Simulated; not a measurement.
# Ce3CuI3, PBE: a self-consistent calculation at fixed positions

Program: an electronic-structure code (development build), plane waves with its own PAW datasets. The cell is a known structure type with other elements put in, at an estimated volume. It was generated, and needn't be a real material.

## Input

Lengths are in Å, energies in eV and positions fractional. Keys for the starting density, mixing and convergence are left out.

```yaml
crystal:
  lattice:
    - [6.36103277, 0.0, 0.0]
    - [0.0, 6.36103277, 0.0]
    - [0.0, 0.0, 6.36103277]
  atoms:
    - { symbol: Ce, position: [0.5, 0.5, 0.0], spin: 1.0 }
    - { symbol: Ce, position: [0.0, 0.5, 0.5], spin: 1.0 }
    - { symbol: Ce, position: [0.5, 0.0, 0.5], spin: 1.0 }
    - { symbol: Cu, position: [0.5, 0.5, 0.5], spin: 1.0 }
    - { symbol: I, position: [0.5, 0.0, 0.0] }
    - { symbol: I, position: [0.0, 0.5, 0.0] }
    - { symbol: I, position: [0.0, 0.0, 0.5] }
kpoints:
  mp_grid: { grid: [3, 3, 3], shift: [0.5, 0.5, 0.5] }
magnetization:
  spin_polarized: true
scf:
  occupations: { method: fermi_dirac }
hamiltonian:
  pseudopotentials: { kind: paw }
  xc: pbe
basis:
  ecutwfc: 420
```

## Result

- Free energy: -48895.6127 eV per cell, -6985.0875 eV per atom (its zero depends on the PAW datasets)
- Energy extrapolated to zero smearing: -48895.2090 eV per cell
- Valence electrons: 106
- k-points at the start of the run: 14 (the crystal's symmetry wasn't imposed)
- Spin: collinear
- Total spin moment of the cell: about 3.9 μB

Electrons near each atom are the smooth valence density's integral over a sphere (radii in Å: Ce 1.40, Cu 1.40, I 1.40). The spheres may overlap, only waves up to 11 Å⁻¹ are summed, and the values aren't ionic charges. The spin moments are the program's own, from other spheres that don't overlap.

| Atom | Electrons | Spin moment, μB |
|---|---|---|
| Ce 1 | 9.31 | 1.12 |
| Ce 2 | 9.31 | 1.12 |
| Ce 3 | 9.31 | 1.12 |
| Cu 4 | 18.27 | 0.03 |
| I 5 | 15.18 | 0.00 |
| I 6 | 15.18 | -0.01 |
| I 7 | 15.18 | -0.01 |

Long-wave Fourier components of the smooth valence density, as its integral over the cell times exp(-iG·r), in electrons:

| h k l | d, Å | Re | Im |
|---|---|---|---|
| 0 0 1 | 6.361 | -12.5 | 0.00 |
| 0 1 0 | 6.361 | -12.5 | 0.00 |
| 1 0 0 | 6.361 | -12.5 | 0.00 |
| 0 1 1 | 4.498 | -3.74 | 0.00 |
| 0 1 -1 | 4.498 | -3.74 | 0.00 |
| 1 0 1 | 4.498 | -3.73 | 0.00 |
| 1 0 -1 | 4.498 | -3.73 | 0.00 |
| 1 1 0 | 4.498 | -3.73 | 0.00 |
| 1 -1 0 | 4.498 | -3.73 | 0.00 |
| 1 1 1 | 3.672 | -32.8 | 0.00 |
| 1 1 -1 | 3.672 | -32.8 | 0.00 |
| 1 -1 1 | 3.672 | -32.8 | 0.00 |
| 1 -1 -1 | 3.672 | -32.8 | 0.00 |
| 0 0 2 | 3.180 | 61.8 | 0.00 |

This state isn't known to be the ground state. An open f shell has many self-consistent states, and a run often ends in a higher one.
